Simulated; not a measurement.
# AlLa, r2SCAN0: a self-consistent calculation at fixed positions

Program: an electronic-structure code (development build), plane waves with its own PAW datasets. The cell is a known structure type with other elements put in, then strained and with its atoms displaced. It was generated, and needn't be a real material.

## Input

Lengths are in Å, energies in eV and positions fractional. Keys for the starting density, mixing and convergence are left out.

```yaml
crystal:
  lattice:
    - [3.546476, -0.01096, 0.01387]
    - [-0.01096, 3.550183, 0.052714]
    - [0.01387, 0.052714, 3.596966]
  atoms:
    - { symbol: Al, position: [0.018564, 0.004402, 0.011897] }
    - { symbol: La, position: [0.533941, 0.505202, 0.642671] }
kpoints:
  mp_grid: { grid: [3, 3, 3], shift: [0, 0, 0] }
magnetization:
  spin_polarized: false
scf:
  occupations: { method: cold, width: 0.0123 }
hamiltonian:
  pseudopotentials: { kind: paw }
  xc: r2scan0
basis:
  ecutwfc: 500
```

## Result

The hybrid ran on the mesh above. Its free energy and density were then corrected to a 5×5×5 mesh, by adding the change that an r2SCAN run showed between the two meshes.

- Free energy: -6804.6755 eV per cell, -3402.3377 eV per atom (its zero depends on the PAW datasets)
- Valence electrons: 14
- k-points at the start of the run: 14
- Spin: not polarised

Electrons near each atom are the smooth valence density's integral over a sphere (radii in Å: Al 1.40, La 1.40). The spheres may overlap, only waves up to 11 Å⁻¹ are summed, and the values aren't ionic charges.

| Atom | Electrons |
|---|---|
| Al 1 | 2.23 |
| La 2 | 8.44 |

Long-wave Fourier components of the smooth valence density, as its integral over the cell times exp(-iG·r), in electrons:

| h k l | d, Å | Re | Im |
|---|---|---|---|
| 0 0 1 | 3.596 | -2.25 | 4.11 |
| 0 1 0 | 3.549 | -4.19 | 0.14 |
| 1 0 0 | 3.546 | -4.07 | 0.99 |
| 0 1 1 | 2.564 | 1.88 | -2.26 |
| 1 0 1 | 2.535 | 1.40 | -2.47 |
| 1 -1 0 | 2.517 | 2.75 | -0.47 |
| 1 0 -1 | 2.515 | 2.25 | 1.68 |
| 1 1 0 | 2.501 | 2.66 | -0.67 |
| 0 1 -1 | 2.489 | 1.84 | 1.99 |
| 1 1 1 | 2.079 | -0.90 | 1.58 |
| 1 -1 -1 | 2.077 | -1.46 | -1.09 |
| 1 -1 1 | 2.047 | -0.96 | 1.44 |
| 1 1 -1 | 2.028 | -1.43 | -0.92 |
| 0 0 2 | 1.798 | -0.32 | -0.81 |

This state isn't known to be the ground state.
